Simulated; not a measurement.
# LiCoO2, PBE +U with spin-orbit coupling: a self-consistent calculation at fixed positions

Program: an electronic-structure code (development build), plane waves with its own PAW datasets. The cell is strained, with displaced atoms. It was generated, and needn't be a real material.

## Input

Lengths are in Å, energies in eV and positions fractional. Keys for the starting density, mixing and convergence are left out.

```yaml
crystal:
  lattice:
    - [1.444018, 2.40047, 0.008523]
    - [-1.457063, 2.408001, -0.00419]
    - [0.025501, -1.598661, 4.771646]
  atoms:
    - { symbol: Li, position: [0.038079, 0.961851, 0.999023] }
    - { symbol: Co, position: [0.516843, 0.478245, 0.44917], spin: 3, spin_axis: [0.00507, -0.31767, 0.94819] }
    - { symbol: O, position: [0.245424, 0.339818, 0.730851] }
    - { symbol: O, position: [0.740222, 0.824036, 0.318574] }
kpoints:
  mp_grid: { grid: [7, 7, 4], shift: [0.5, 0.5, 0.0] }
magnetization:
  noncollinear: true
  spin_orbit: true
scf:
  occupations: { method: fermi_dirac, width: 0.0208 }
hamiltonian:
  pseudopotentials: { kind: paw_fr }
  xc: pbe
  hubbard:
    projectors: all-electron-ortho-atomic
    sites: [{ species: Co, l: d, u_eff: 4.44 }]
basis:
  ecutwfc: 420
```

## Result

- Free energy: -6462.2218 eV per cell, -1615.5555 eV per atom (its zero depends on the PAW datasets)
- Energy extrapolated to zero smearing: -6462.2218 eV per cell
- Valence electrons: 32
- k-points at the start of the run: 196
- Spin: spinor wavefunctions
- Total spin moment of the cell: about (0.1, 0.0, 0.0) μB

Electrons near each atom are the smooth valence density's integral over a sphere (radii in Å: Li 1.40, Co 1.39, O 0.95). The spheres may overlap, only waves up to 11 Å⁻¹ are summed, and the values aren't ionic charges. The spin moments are the program's own, under a smooth weight round each atom that overlaps its neighbours', so an atom can show some of a neighbour's spin and they needn't add up to the total.

| Atom | Electrons | Spin moment (x, y, z), μB |
|---|---|---|
| Li 1 | 3.47 | 0.00, 0.00, 0.01 |
| Co 2 | 18.56 | 0.04, 0.00, -0.07 |
| O 3 | 5.64 | 0.00, 0.00, 0.03 |
| O 4 | 6.00 | 0.03, 0.00, 0.02 |

Eigenvalues of the Hubbard occupation matrices (spin and orbital together):

- Co 2 3d: 0.31 0.37 0.37 0.41 0.97 0.98 0.98 0.99 0.99 0.99

Long-wave Fourier components of the smooth valence density, as its integral over the cell times exp(-iG·r), in electrons:

| h k l | d, Å | Re | Im |
|---|---|---|---|
| 0 0 1 | 4.773 | -14.5 | -4.06 |
| 0 1 0 | 2.450 | -9.74 | -0.85 |
| 1 0 0 | 2.445 | -9.57 | 0.80 |
| 0 0 2 | 2.386 | 4.26 | 8.49 |
| 1 1 -1 | 2.370 | -6.47 | 2.28 |
| 0 1 -1 | 2.357 | 5.77 | 0.87 |
| 1 0 -1 | 2.336 | 4.50 | -6.29 |
| 1 1 0 | 2.280 | 5.90 | 3.59 |
| 1 0 1 | 2.046 | 17.0 | 1.07 |
| 0 1 1 | 2.038 | 14.9 | 0.93 |
| 1 1 -2 | 1.994 | 14.2 | -6.23 |
| 0 1 -2 | 1.885 | -3.56 | 4.03 |
| 1 0 -2 | 1.866 | -2.44 | 6.73 |
| 1 1 1 | 1.843 | -6.02 | -3.66 |

This state isn't known to be the ground state.
